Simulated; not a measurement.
# Al2Mn2Na2, HSE06: a self-consistent calculation at fixed positions

Program: an electronic-structure code (development build), plane waves with its own PAW datasets. The cell is a known structure type with other elements put in, at an estimated volume. It was generated, and needn't be a real material.

## Input

Lengths are in Å, energies in eV and positions fractional. Keys for the starting density, mixing and convergence are left out.

```yaml
crystal:
  lattice:
    - [4.008023, 0.0, 0.0]
    - [0.0, 4.008023, 0.0]
    - [0.0, 0.0, 6.743885]
  atoms:
    - { symbol: Al, position: [0.0, 0.5, 0.213] }
    - { symbol: Al, position: [0.5, 0.0, 0.787] }
    - { symbol: Mn, position: [0.0, 0.0, 0.0] }
    - { symbol: Mn, position: [0.5, 0.5, 0.0] }
    - { symbol: Na, position: [0.0, 0.5, 0.64] }
    - { symbol: Na, position: [0.5, 0.0, 0.36] }
kpoints:
  mp_grid: { grid: [3, 3, 2], shift: [0, 0, 0] }
magnetization:
  spin_polarized: false
scf:
  occupations: { method: fermi_dirac }
hamiltonian:
  pseudopotentials: { kind: paw }
  xc: hse06
basis:
  ecutwfc: 420
```

## Result

The hybrid ran on the mesh above. Its free energy and density were then corrected to a 5×5×3 mesh, by adding the change that a PBE run showed between the two meshes.

- Free energy: -11837.5099 eV per cell, -1972.9183 eV per atom (its zero depends on the PAW datasets)
- Valence electrons: 54
- k-points at the start of the run: 6
- Spin: not polarised

Electrons near each atom are the smooth valence density's integral over a sphere (radii in Å: Al 1.40, Mn 1.40, Na 1.40). The spheres may overlap, only waves up to 11 Å⁻¹ are summed, and the values aren't ionic charges.

| Atom | Electrons |
|---|---|
| Al 1 | 2.28 |
| Al 2 | 2.28 |
| Mn 3 | 14.53 |
| Mn 4 | 14.53 |
| Na 5 | 8.43 |
| Na 6 | 8.43 |

Long-wave Fourier components of the smooth valence density, as its integral over the cell times exp(-iG·r), in electrons:

| h k l | d, Å | Re | Im |
|---|---|---|---|
| 0 0 1 | 6.744 | 18.3 | 0.00 |
| 0 1 1 | 3.446 | 0.00 | -9.29 |
| 0 1 -1 | 3.446 | 0.00 | 9.29 |
| 1 0 1 | 3.446 | 0.00 | 9.29 |
| 1 0 -1 | 3.446 | 0.00 | -9.29 |
| 0 0 2 | 3.372 | 18.2 | 0.00 |
| 1 1 0 | 2.834 | 6.33 | 0.00 |
| 1 -1 0 | 2.834 | 6.33 | 0.00 |
| 1 1 1 | 2.613 | 26.6 | 0.00 |
| 1 1 -1 | 2.613 | 26.6 | 0.00 |
| 1 -1 1 | 2.613 | 26.6 | 0.00 |
| 1 -1 -1 | 2.613 | 26.6 | 0.00 |
| 0 1 2 | 2.580 | 0.00 | 12.5 |
| 0 1 -2 | 2.580 | 0.00 | -12.5 |

This state isn't known to be the ground state.
